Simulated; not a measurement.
# F2Cl6, r2SCAN: a self-consistent calculation at fixed positions

Program: an electronic-structure code (development build), plane waves with its own PAW datasets. The cell is a known structure type with other elements put in, then strained and with its atoms displaced. It was generated, and needn't be a real material.

## Input

Lengths are in Å, energies in eV and positions fractional. Keys for the starting density, mixing and convergence are left out.

```yaml
crystal:
  lattice:
    - [5.035639, 0.21176, 0.017589]
    - [-2.334431, 4.226951, -0.063191]
    - [0.031096, -0.111045, 8.870755]
  atoms:
    - { symbol: F, position: [0.364299, 0.684354, 0.250551] }
    - { symbol: F, position: [0.673348, 0.354296, 0.735292] }
    - { symbol: Cl, position: [0.009244, 0.007931, 0.254271] }
    - { symbol: Cl, position: [0.018126, 0.013735, 0.748642] }
    - { symbol: Cl, position: [0.312928, 0.701907, 0.581804] }
    - { symbol: Cl, position: [0.691915, 0.362335, 0.084736] }
    - { symbol: Cl, position: [0.316766, 0.700299, 0.928958] }
    - { symbol: Cl, position: [0.680166, 0.344047, 0.435118] }
kpoints:
  mp_grid: { grid: [4, 4, 2], shift: [0.0, 0.5, 0.5] }
magnetization:
  spin_polarized: false
scf:
  occupations: { method: cold, width: 0.0545 }
  lower_state_search: "off"
hamiltonian:
  pseudopotentials: { kind: paw }
  xc: r2scan
basis:
  ecutwfc: 500
```

## Result

- Free energy: -8108.0598 eV per cell, -1013.5075 eV per atom (its zero depends on the PAW datasets)
- Energy extrapolated to zero smearing: -8108.0575 eV per cell
- Valence electrons: 56
- k-points at the start of the run: 16
- Spin: not polarised

Electrons near each atom are the smooth valence density's integral over a sphere (radii in Å: F 0.96, Cl 1.28). The spheres may overlap, only waves up to 11 Å⁻¹ are summed, and the values aren't ionic charges.

| Atom | Electrons |
|---|---|
| F 1 | 6.44 |
| F 2 | 6.45 |
| Cl 3 | 5.76 |
| Cl 4 | 5.76 |
| Cl 5 | 5.76 |
| Cl 6 | 5.76 |
| Cl 7 | 5.76 |
| Cl 8 | 5.75 |

Long-wave Fourier components of the smooth valence density, as its integral over the cell times exp(-iG·r), in electrons:

| h k l | d, Å | Re | Im |
|---|---|---|---|
| 0 0 1 | 8.868 | -1.03 | 0.09 |
| 1 0 0 | 4.510 | -4.98 | -0.01 |
| 0 0 2 | 4.434 | -10.9 | -2.02 |
| 0 1 0 | 4.320 | -5.36 | 1.64 |
| 1 -1 0 | 4.191 | -7.53 | -2.17 |
| 1 0 -1 | 4.029 | 2.39 | -1.78 |
| 1 0 1 | 4.011 | -1.73 | 0.40 |
| 0 1 -1 | 3.924 | -3.48 | 1.09 |
| 0 1 1 | 3.845 | 3.29 | 0.93 |
| 1 -1 1 | 3.818 | 5.21 | -0.23 |
| 1 -1 -1 | 3.761 | -4.58 | 1.80 |
| 1 0 -2 | 3.171 | -5.38 | -0.58 |
| 1 0 2 | 3.153 | -2.87 | 0.66 |
| 0 1 -2 | 3.135 | -4.34 | -1.10 |

This state isn't known to be the ground state.
